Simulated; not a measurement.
# Nb2Se8Cu2Re4, r2SCAN: a self-consistent calculation at fixed positions

Program: an electronic-structure code (development build), plane waves with its own PAW datasets. The cell is a known structure type with other elements put in, at an estimated volume. It was generated, and needn't be a real material.

## Input

Lengths are in Å, energies in eV and positions fractional. Keys for the starting density, mixing and convergence are left out.

```yaml
crystal:
  lattice:
    - [-5.225613, 0.0, 0.0]
    - [2.612807, 0.0, 11.125088]
    - [2.612807, 6.277951, 0.0]
  atoms:
    - { symbol: Nb, position: [0.625, 0.25, 0.25] }
    - { symbol: Nb, position: [0.375, 0.75, 0.75] }
    - { symbol: Se, position: [0.8239, 0.362, 0.0498] }
    - { symbol: Se, position: [0.5381, 0.362, 0.4502] }
    - { symbol: Se, position: [0.9121, 0.138, 0.4502] }
    - { symbol: Se, position: [0.2259, 0.138, 0.0498] }
    - { symbol: Se, position: [0.1761, 0.638, 0.9502] }
    - { symbol: Se, position: [0.4619, 0.638, 0.5498] }
    - { symbol: Se, position: [0.0879, 0.862, 0.5498] }
    - { symbol: Se, position: [0.7741, 0.862, 0.9502] }
    - { symbol: Cu, position: [0.125, 0.25, 0.25] }
    - { symbol: Cu, position: [0.875, 0.75, 0.75] }
    - { symbol: Re, position: [0.1963, 0.3926, 0.75] }
    - { symbol: Re, position: [0.5537, 0.1074, 0.75] }
    - { symbol: Re, position: [0.8037, 0.6074, 0.25] }
    - { symbol: Re, position: [0.4463, 0.8926, 0.25] }
kpoints:
  mp_grid: { grid: [4, 2, 3], shift: [0.0, 0.5, 0.0] }
magnetization:
  spin_polarized: false
scf:
  occupations: { method: gaussian, width: 0.0392 }
  lower_state_search: "off"
hamiltonian:
  pseudopotentials: { kind: paw }
  xc: r2scan
basis:
  ecutwfc: 500
```

## Result

- Free energy: -109707.3973 eV per cell, -6856.7123 eV per atom (its zero depends on the PAW datasets)
- Energy extrapolated to zero smearing: -109707.3888 eV per cell
- Valence electrons: 252
- k-points at the start of the run: 12
- Spin: not polarised

Electrons near each atom are the smooth valence density's integral over a sphere (radii in Å: Nb 1.40, Se 1.40, Cu 1.40, Re 1.40). The spheres may overlap, only waves up to 11 Å⁻¹ are summed, and the values aren't ionic charges.

| Atom | Electrons |
|---|---|
| Nb 1 | 12.64 |
| Nb 2 | 12.64 |
| Se 3 | 15.40 |
| Se 4 | 15.40 |
| Se 5 | 15.40 |
| Se 6 | 15.40 |
| Se 7 | 15.40 |
| Se 8 | 15.40 |
| Se 9 | 15.40 |
| Se 10 | 15.40 |
| Cu 11 | 19.47 |
| Cu 12 | 19.47 |
| Re 13 | 12.97 |
| Re 14 | 12.97 |
| Re 15 | 12.97 |
| Re 16 | 12.97 |

Long-wave Fourier components of the smooth valence density, as its integral over the cell times exp(-iG·r), in electrons:

| h k l | d, Å | Re | Im |
|---|---|---|---|
| 0 2 0 | 5.562 | -63.1 | 0.00 |
| 0 1 -1 | 5.468 | 51.2 | 0.00 |
| 0 1 1 | 5.468 | -51.2 | 0.00 |
| 1 -1 -1 | 4.715 | -8.82 | 0.00 |
| 1 0 0 | 4.715 | 8.81 | 0.00 |
| 1 0 -1 | 4.715 | 8.82 | 0.00 |
| 1 -1 0 | 4.715 | 8.82 | 0.00 |
| 1 1 -1 | 4.044 | 1.20 | 0.00 |
| 1 -2 -1 | 4.044 | -1.18 | 0.00 |
| 1 1 0 | 4.044 | -1.20 | 0.00 |
| 1 -2 0 | 4.044 | -1.19 | 0.00 |
| 1 -3 -1 | 3.271 | 28.9 | 0.00 |
| 1 2 0 | 3.271 | -28.9 | 0.00 |
| 1 2 -1 | 3.271 | -28.9 | 0.00 |

This state isn't known to be the ground state.
